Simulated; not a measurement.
# Rb4Ga4H8, PBE: a self-consistent calculation at fixed positions

Program: an electronic-structure code (development build), plane waves with its own PAW datasets. The cell is strained, with displaced atoms. It was generated, and needn't be a real material.

## Input

Lengths are in Å, energies in eV and positions fractional. Keys for the starting density, mixing and convergence are left out.

```yaml
crystal:
  lattice:
    - [7.632381, 0.127892, 0.089705]
    - [0.076935, 4.469204, 0.113655]
    - [0.114895, 0.241987, 9.353456]
  atoms:
    - { symbol: Rb, position: [0.363338, 0.275167, 0.170258] }
    - { symbol: Rb, position: [0.127353, 0.727392, 0.675707] }
    - { symbol: Rb, position: [0.863158, 0.206022, 0.327085] }
    - { symbol: Rb, position: [0.623883, 0.758974, 0.836332] }
    - { symbol: Ga, position: [0.431695, 0.276165, 0.516533] }
    - { symbol: Ga, position: [0.028747, 0.772833, 0.034061] }
    - { symbol: Ga, position: [0.966265, 0.192934, 0.95593] }
    - { symbol: Ga, position: [0.562795, 0.743429, 0.473493] }
    - { symbol: H, position: [0.20969, 0.247345, 0.483314] }
    - { symbol: H, position: [0.273722, 0.742135, 0.978175] }
    - { symbol: H, position: [0.738213, 0.217451, 0.030157] }
    - { symbol: H, position: [0.800619, 0.73477, 0.521858] }
    - { symbol: H, position: [0.067769, 0.783882, 0.217335] }
    - { symbol: H, position: [0.404481, 0.2431, 0.71005] }
    - { symbol: H, position: [0.611315, 0.756541, 0.294229] }
    - { symbol: H, position: [0.893358, 0.252605, 0.813157] }
kpoints:
  mp_grid: { grid: [3, 4, 2], shift: [0.5, 0.0, 0.0] }
magnetization:
  spin_polarized: false
scf:
  occupations: { method: fermi_dirac }
  lower_state_search: "off"
hamiltonian:
  pseudopotentials: { kind: paw }
  xc: pbe
basis:
  ecutwfc: 420
```

## Result

- Free energy: -28329.3015 eV per cell, -1770.5813 eV per atom (its zero depends on the PAW datasets)
- Energy extrapolated to zero smearing: -28329.3003 eV per cell
- Valence electrons: 96
- k-points at the start of the run: 14
- Spin: not polarised

Electrons near each atom are the smooth valence density's integral over a sphere (radii in Å: Rb 1.40, Ga 1.40, H 0.66). The spheres may overlap, only waves up to 11 Å⁻¹ are summed, and the values aren't ionic charges.

| Atom | Electrons |
|---|---|
| Rb 1 | 7.45 |
| Rb 2 | 7.47 |
| Rb 3 | 7.48 |
| Rb 4 | 7.46 |
| Ga 5 | 12.21 |
| Ga 6 | 12.41 |
| Ga 7 | 12.66 |
| Ga 8 | 12.19 |
| H 9 | 0.64 |
| H 10 | 0.62 |
| H 11 | 0.62 |
| H 12 | 0.62 |
| H 13 | 0.64 |
| H 14 | 0.63 |
| H 15 | 0.65 |
| H 16 | 0.74 |

Long-wave Fourier components of the smooth valence density, as its integral over the cell times exp(-iG·r), in electrons:

| h k l | d, Å | Re | Im |
|---|---|---|---|
| 0 0 1 | 9.342 | 0.22 | -0.20 |
| 1 0 0 | 7.628 | 1.85 | 0.16 |
| 1 0 1 | 5.975 | 35.3 | 1.77 |
| 1 0 -1 | 5.844 | 33.6 | -0.56 |
| 0 0 2 | 4.671 | 27.5 | 3.12 |
| 0 1 0 | 4.463 | 3.61 | 0.94 |
| 0 1 1 | 4.109 | -2.45 | 0.04 |
| 1 0 2 | 4.024 | -18.7 | -0.54 |
| 0 1 -1 | 3.950 | 15.3 | 1.40 |
| 1 0 -2 | 3.944 | 17.2 | 0.48 |
| 1 1 0 | 3.909 | 3.24 | 4.10 |
| 2 0 0 | 3.814 | 29.1 | 1.36 |
| 1 -1 0 | 3.798 | 11.9 | 3.13 |
| 1 1 1 | 3.680 | 13.7 | -0.49 |

This state isn't known to be the ground state.
